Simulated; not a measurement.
# Ag2Nd2, r2SCAN +U: a self-consistent calculation at fixed positions

Program: an electronic-structure code (development build), plane waves with its own PAW datasets. The cell matches entry 1509480 of the Crystallography Open Database, at 1.043 times its volume per atom.

## Input

Lengths are in Å, energies in eV and positions fractional. Keys for the starting density, mixing and convergence are left out.

```yaml
crystal:
  lattice:
    - [3.7638034, 0.0, 0.0]
    - [0.0, 7.5276068, 0.0]
    - [0.0, 0.0, 3.7638034]
  atoms:
    - { symbol: Ag, position: [0.0, 0.0, 0.0] }
    - { symbol: Ag, position: [0.0, 0.5, 0.0] }
    - { symbol: Nd, position: [0.5, 0.25, 0.5], spin: 3.0 }
    - { symbol: Nd, position: [0.5, 0.75, 0.5], spin: 3.0 }
kpoints:
  mp_grid: { grid: [5, 3, 5], shift: [0.5, 0.0, 0.5] }
magnetization:
  spin_polarized: true
scf:
  occupations: { method: fermi_dirac }
hamiltonian:
  pseudopotentials: { kind: paw }
  xc: r2scan
  hubbard:
    projectors: all-electron-ortho-atomic
    sites: [{ species: Nd, l: f, u_eff: 3.82 }]
basis:
  ecutwfc: 500
```

## Result

- Free energy: -29898.7752 eV per cell, -7474.6938 eV per atom (its zero depends on the PAW datasets)
- Energy extrapolated to zero smearing: -29898.7073 eV per cell
- Valence electrons: 66
- k-points at the start of the run: 38 (the crystal's symmetry wasn't imposed)
- Spin: collinear
- Total spin moment of the cell: about 7.5 μB

Electrons near each atom are the smooth valence density's integral over a sphere (radii in Å: Ag 1.40, Nd 1.40). The spheres may overlap, only waves up to 11 Å⁻¹ are summed, and the values aren't ionic charges. The spin moments are the program's own, from other spheres that don't overlap.

| Atom | Electrons | Spin moment, μB |
|---|---|---|
| Ag 1 | 18.11 | 0.07 |
| Ag 2 | 18.11 | 0.07 |
| Nd 3 | 11.42 | 3.32 |
| Nd 4 | 11.42 | 3.32 |

Long-wave Fourier components of the smooth valence density, as its integral over the cell times exp(-iG·r), in electrons:

| h k l | d, Å | Re | Im |
|---|---|---|---|
| 0 0 1 | 3.764 | 12.7 | 0.00 |
| 0 2 0 | 3.764 | 12.6 | 0.00 |
| 1 0 0 | 3.764 | 12.7 | 0.00 |
| 0 2 1 | 2.661 | 33.8 | 0.00 |
| 0 2 -1 | 2.661 | 33.8 | 0.00 |
| 1 0 1 | 2.661 | 33.8 | 0.00 |
| 1 0 -1 | 2.661 | 33.8 | 0.00 |
| 1 2 0 | 2.661 | 33.8 | 0.00 |
| 1 -2 0 | 2.661 | 33.8 | 0.00 |
| 1 2 1 | 2.173 | 10.7 | 0.00 |
| 1 2 -1 | 2.173 | 10.7 | 0.00 |
| 1 -2 1 | 2.173 | 10.7 | 0.00 |
| 1 -2 -1 | 2.173 | 10.7 | 0.00 |
| 0 0 2 | 1.882 | 20.6 | 0.00 |

A later search on this cell and these settings reached a lower state, so the state above isn't the ground state. An open f shell has many self-consistent states, and a run often ends in a higher one.
